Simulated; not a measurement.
# Mo2Te2Co2Fe2B2Tm, r2SCAN: a self-consistent calculation at fixed positions

Program: an electronic-structure code (development build), plane waves with its own PAW datasets. The cell is a stack of two films. It was generated, and needn't be a real material.

## Input

Lengths are in Å, energies in eV and positions fractional. Keys for the starting density, mixing and convergence are left out.

```yaml
crystal:
  lattice:
    - [5.413912, 0.008692, 0.034264]
    - [0.008263, 5.044276, -0.021764]
    - [0.077506, -0.051787, 11.770101]
  atoms:
    - { symbol: Mo, position: [0.758098, 0.71667, 0.680502] }
    - { symbol: Mo, position: [0.257228, 0.24131, 0.59499] }
    - { symbol: Te, position: [0.758634, 0.749496, 0.283521] }
    - { symbol: Te, position: [0.300986, 0.223997, 0.257189] }
    - { symbol: Co, position: [0.758934, 0.242988, 0.478374] }
    - { symbol: Co, position: [0.245672, 0.749304, 0.070651] }
    - { symbol: Fe, position: [0.472864, 0.062659, 0.868199] }
    - { symbol: Fe, position: [0.477331, 0.549303, 0.879117] }
    - { symbol: B, position: [0.19123, 0.808955, 0.836152] }
    - { symbol: B, position: [0.79498, 0.818157, 0.913183] }
    - { symbol: Tm, position: [0.982665, 0.308122, 0.878429] }
kpoints:
  mp_grid: { grid: [4, 4, 2], shift: [0.5, 0.0, 0.5] }
magnetization:
  spin_polarized: false
scf:
  occupations: { method: methfessel_paxton, width: 0.0295 }
  lower_state_search: standard
hamiltonian:
  pseudopotentials: { kind: paw }
  xc: r2scan
basis:
  ecutwfc: 500
```

## Result

- Free energy: -56370.3465 eV per cell, -5124.5770 eV per atom (its zero depends on the PAW datasets)
- Energy extrapolated to zero smearing: -56370.3463 eV per cell
- Valence electrons: 155
- k-points at the start of the run: 16
- Spin: not polarised

Electrons near each atom are the smooth valence density's integral over a sphere (radii in Å: Mo 1.40, Te 1.40, Co 1.39, Fe 1.40, B 1.15, Tm 1.40). The spheres may overlap, only waves up to 11 Å⁻¹ are summed, and the values aren't ionic charges.

| Atom | Electrons |
|---|---|
| Mo 1 | 11.93 |
| Mo 2 | 11.91 |
| Te 3 | 13.79 |
| Te 4 | 13.81 |
| Co 5 | 15.83 |
| Co 6 | 15.80 |
| Fe 7 | 15.63 |
| Fe 8 | 15.64 |
| B 9 | 2.50 |
| B 10 | 2.40 |
| Tm 11 | 20.78 |

Long-wave Fourier components of the smooth valence density, as its integral over the cell times exp(-iG·r), in electrons:

| h k l | d, Å | Re | Im |
|---|---|---|---|
| 0 0 1 | 11.769 | 19.8 | 21.4 |
| 0 0 2 | 5.885 | -4.15 | 32.6 |
| 1 0 0 | 5.413 | -9.07 | -1.52 |
| 0 1 0 | 5.044 | -4.69 | -15.2 |
| 1 0 1 | 4.942 | -10.2 | -28.9 |
| 1 0 -1 | 4.894 | 0.63 | -24.8 |
| 0 1 -1 | 4.651 | -16.4 | 26.6 |
| 0 1 1 | 4.622 | 6.47 | 12.6 |
| 1 0 2 | 4.010 | -13.2 | -9.69 |
| 1 0 -2 | 3.959 | 22.3 | 4.09 |
| 0 0 3 | 3.923 | -22.6 | 41.2 |
| 0 1 -2 | 3.846 | -25.2 | -9.16 |
| 0 1 2 | 3.813 | 21.9 | -17.3 |
| 1 1 0 | 3.697 | -16.2 | -14.0 |

This state isn't known to be the ground state.
